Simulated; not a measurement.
# As2CaCu2, PBE: a self-consistent calculation at fixed positions

Program: an electronic-structure code (development build), plane waves with its own PAW datasets. The cell is a known structure type with other elements put in, then strained and with its atoms displaced. It was generated, and needn't be a real material.

## Input

Lengths are in Å, energies in eV and positions fractional. Keys for the starting density, mixing and convergence are left out.

```yaml
crystal:
  lattice:
    - [4.067135, 0.064803, -0.036978]
    - [-1.977447, 3.476781, -0.003321]
    - [-0.062281, -0.042417, 7.275583]
  atoms:
    - { symbol: As, position: [0.347887, 0.674776, 0.251535] }
    - { symbol: As, position: [0.656901, 0.338522, 0.734872] }
    - { symbol: Ca, position: [0.960464, 0.988435, 0.988168] }
    - { symbol: Cu, position: [0.317707, 0.609698, 0.615516] }
    - { symbol: Cu, position: [0.648268, 0.329068, 0.366342] }
kpoints:
  mp_grid: { grid: [5, 5, 3], shift: [0.0, 0.0, 0.0] }
magnetization:
  spin_polarized: false
scf:
  occupations: { method: fermi_dirac }
  lower_state_search: "off"
hamiltonian:
  pseudopotentials: { kind: paw }
  xc: pbe
basis:
  ecutwfc: 420
```

## Result

- Free energy: -24781.2615 eV per cell, -4956.2523 eV per atom (its zero depends on the PAW datasets)
- Energy extrapolated to zero smearing: -24781.2073 eV per cell
- Valence electrons: 78
- k-points at the start of the run: 38
- Spin: not polarised

Electrons near each atom are the smooth valence density's integral over a sphere (radii in Å: As 1.40, Ca 1.40, Cu 1.40). The spheres may overlap, only waves up to 11 Å⁻¹ are summed, and the values aren't ionic charges.

| Atom | Electrons |
|---|---|
| As 1 | 14.12 |
| As 2 | 14.15 |
| Ca 3 | 8.46 |
| Cu 4 | 18.47 |
| Cu 5 | 18.46 |

Long-wave Fourier components of the smooth valence density, as its integral over the cell times exp(-iG·r), in electrons:

| h k l | d, Å | Re | Im |
|---|---|---|---|
| 0 0 1 | 7.274 | -18.2 | -0.87 |
| 0 0 2 | 3.637 | -15.8 | -0.93 |
| 1 0 0 | 3.567 | -22.1 | 0.09 |
| 0 1 0 | 3.508 | -23.9 | -2.86 |
| 1 -1 0 | 3.470 | -14.0 | 1.75 |
| 1 0 -1 | 3.230 | 16.3 | -0.37 |
| 1 0 1 | 3.176 | 17.4 | 6.12 |
| 0 1 -1 | 3.174 | 17.6 | 5.49 |
| 0 1 1 | 3.145 | 21.5 | 0.17 |
| 1 -1 -1 | 3.143 | 14.2 | -2.93 |
| 1 -1 1 | 3.121 | 12.0 | 3.11 |
| 1 0 -2 | 2.574 | 36.5 | -0.55 |
| 0 1 -2 | 2.540 | -5.59 | -3.30 |
| 1 -1 -2 | 2.522 | -10.4 | 4.56 |

This state isn't known to be the ground state.
